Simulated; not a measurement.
# N2Ca3, a composed functional: a self-consistent calculation at fixed positions

Program: an electronic-structure code (development build), plane waves with its own PAW datasets. The cell is a crystal's, with a point defect. It was generated, and needn't be a real material.

## Input

Lengths are in Å, energies in eV and positions fractional. Keys for the starting density, mixing and convergence are left out.

```yaml
crystal:
  lattice:
    - [5.434075, 3.023175, -0.114215]
    - [-1.92074, 3.212629, -0.140347]
    - [-1.843845, 0.839864, 5.993802]
  atoms:
    - { symbol: "N", position: [0.994027, 0.022998, 0.985027] }
    - { symbol: "N", position: [0.489421, 0.520621, 0.994468] }
    - { symbol: Ca, position: [0.121412, 0.585423, 0.797486] }
    - { symbol: Ca, position: [0.646438, 0.109331, 0.791796] }
    - { symbol: Ca, position: [0.883465, 0.392131, 0.215935] }
kpoints:
  mp_grid: { grid: [2, 3, 2], shift: [0, 0, 0] }
magnetization:
  spin_polarized: false
scf:
  occupations: { method: fermi_dirac }
hamiltonian:
  pseudopotentials: { kind: paw }
  xc: { preset: r2scan0, exx: 0.352 }
basis:
  ecutwfc: 500
```

## Result

The hybrid ran on the mesh above. Its free energy and density were then corrected to a 3×5×3 mesh, by adding the change that an r2SCAN run showed between the two meshes.

- Free energy: -6232.4309 eV per cell, -1246.4862 eV per atom (its zero depends on the PAW datasets)
- Valence electrons: 40
- k-points at the start of the run: 8
- Spin: not polarised

Electrons near each atom are the smooth valence density's integral over a sphere (radii in Å: N 1.02, Ca 1.40). The spheres may overlap, only waves up to 11 Å⁻¹ are summed, and the values aren't ionic charges.

| Atom | Electrons |
|---|---|
| N 1 | 4.73 |
| N 2 | 4.53 |
| Ca 3 | 8.54 |
| Ca 4 | 8.56 |
| Ca 5 | 8.42 |

Long-wave Fourier components of the smooth valence density, as the integral over the cell of the density times exp(-iG·r), in electrons:

| h k l | d, Å | Re | Im |
|---|---|---|---|
| 1 0 0 | 6.083 | 7.05 | 6.20 |
| 0 0 1 | 6.028 | 16.4 | 8.37 |
| 1 0 -1 | 4.806 | -2.32 | 5.22 |
| 1 0 1 | 3.899 | 5.07 | -2.94 |
| 0 1 0 | 3.647 | -5.48 | -4.84 |
| 0 1 1 | 3.490 | -4.29 | 3.47 |
| 1 -1 -1 | 3.170 | 5.95 | 6.79 |
| 1 1 0 | 3.152 | 5.21 | 4.98 |
| 1 -1 0 | 3.104 | -9.84 | 3.73 |
| 2 0 0 | 3.042 | 6.53 | -4.61 |
| 0 0 2 | 3.014 | -7.95 | 4.63 |
| 2 0 -1 | 2.973 | -9.30 | 0.10 |
| 1 0 -2 | 2.954 | -5.50 | -3.26 |
| 1 1 1 | 2.902 | -9.43 | 1.39 |

This state isn't known to be the ground state.
